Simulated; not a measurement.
# Se5In2Hg2, PBEsol with spin-orbit coupling: a self-consistent calculation at fixed positions

Program: an electronic-structure code (development build), plane waves with its own PAW datasets. The cell is a known structure type with other elements put in, then strained and with its atoms displaced. It was generated, and needn't be a real material.

## Input

Lengths are in Å, energies in eV and positions fractional. Keys for the starting density, mixing and convergence are left out.

```yaml
crystal:
  lattice:
    - [4.132048, 0.111319, -0.062]
    - [-1.969618, 3.646049, 0.068717]
    - [-2.282266, 1.352714, 16.866931]
  atoms:
    - { symbol: Se, position: [0.60976, 0.386341, 0.821551] }
    - { symbol: Se, position: [0.483413, 0.555985, 0.406936] }
    - { symbol: Se, position: [0.744933, 0.260048, 0.230584] }
    - { symbol: Se, position: [0.005404, 0.994394, 0.016494] }
    - { symbol: Se, position: [0.891838, 0.148137, 0.606232] }
    - { symbol: In, position: [0.102635, 0.889092, 0.320036] }
    - { symbol: In, position: [0.923239, 0.088309, 0.762871] }
    - { symbol: Hg, position: [0.693652, 0.319536, 0.074229] }
    - { symbol: Hg, position: [0.525263, 0.47565, 0.56426] }
kpoints:
  mp_grid: { grid: [5, 5, 1], shift: [0.5, 0.0, 0.5] }
magnetization:
  noncollinear: true
  spin_orbit: true
scf:
  occupations: { method: gaussian, width: 0.1806 }
hamiltonian:
  pseudopotentials: { kind: paw_fr }
  xc: pbesol
basis:
  ecutwfc: 420
```

## Result

- Free energy: -65594.5056 eV per cell, -7288.2784 eV per atom (its zero depends on the PAW datasets)
- Energy extrapolated to zero smearing: -65594.4958 eV per cell
- Valence electrons: 146
- k-points at the start of the run: 13
- Spin: spinor wavefunctions, with every site's spin moment under 0.01 μB

Electrons near each atom are the smooth valence density's integral over a sphere (radii in Å: Se 1.40, In 1.40, Hg 1.40). The spheres may overlap, only waves up to 11 Å⁻¹ are summed, and the values aren't ionic charges.

| Atom | Electrons |
|---|---|
| Se 1 | 14.99 |
| Se 2 | 14.97 |
| Se 3 | 14.94 |
| Se 4 | 14.95 |
| Se 5 | 15.21 |
| In 6 | 11.29 |
| In 7 | 11.51 |
| Hg 8 | 18.66 |
| Hg 9 | 18.76 |

Long-wave Fourier components of the smooth valence density, as its integral over the cell times exp(-iG·r), in electrons:

| h k l | d, Å | Re | Im |
|---|---|---|---|
| 0 0 1 | 16.815 | -5.92 | -2.05 |
| 0 0 2 | 8.407 | 4.98 | -13.1 |
| 0 0 3 | 5.605 | 7.91 | -3.94 |
| 0 0 4 | 4.204 | 1.91 | -50.6 |
| 0 1 0 | 3.681 | -8.11 | -39.6 |
| 1 0 0 | 3.674 | -4.72 | 40.5 |
| 0 1 1 | 3.670 | 25.5 | -12.2 |
| 1 0 -1 | 3.658 | 20.9 | 10.7 |
| 0 1 -1 | 3.527 | 8.84 | -12.9 |
| 1 -1 -1 | 3.524 | -6.22 | -39.1 |
| 1 0 1 | 3.524 | 12.6 | 12.9 |
| 0 1 2 | 3.496 | -33.8 | 2.57 |
| 1 0 -2 | 3.482 | -29.4 | 2.41 |
| 1 -1 0 | 3.473 | 21.9 | -11.6 |

This state isn't known to be the ground state.
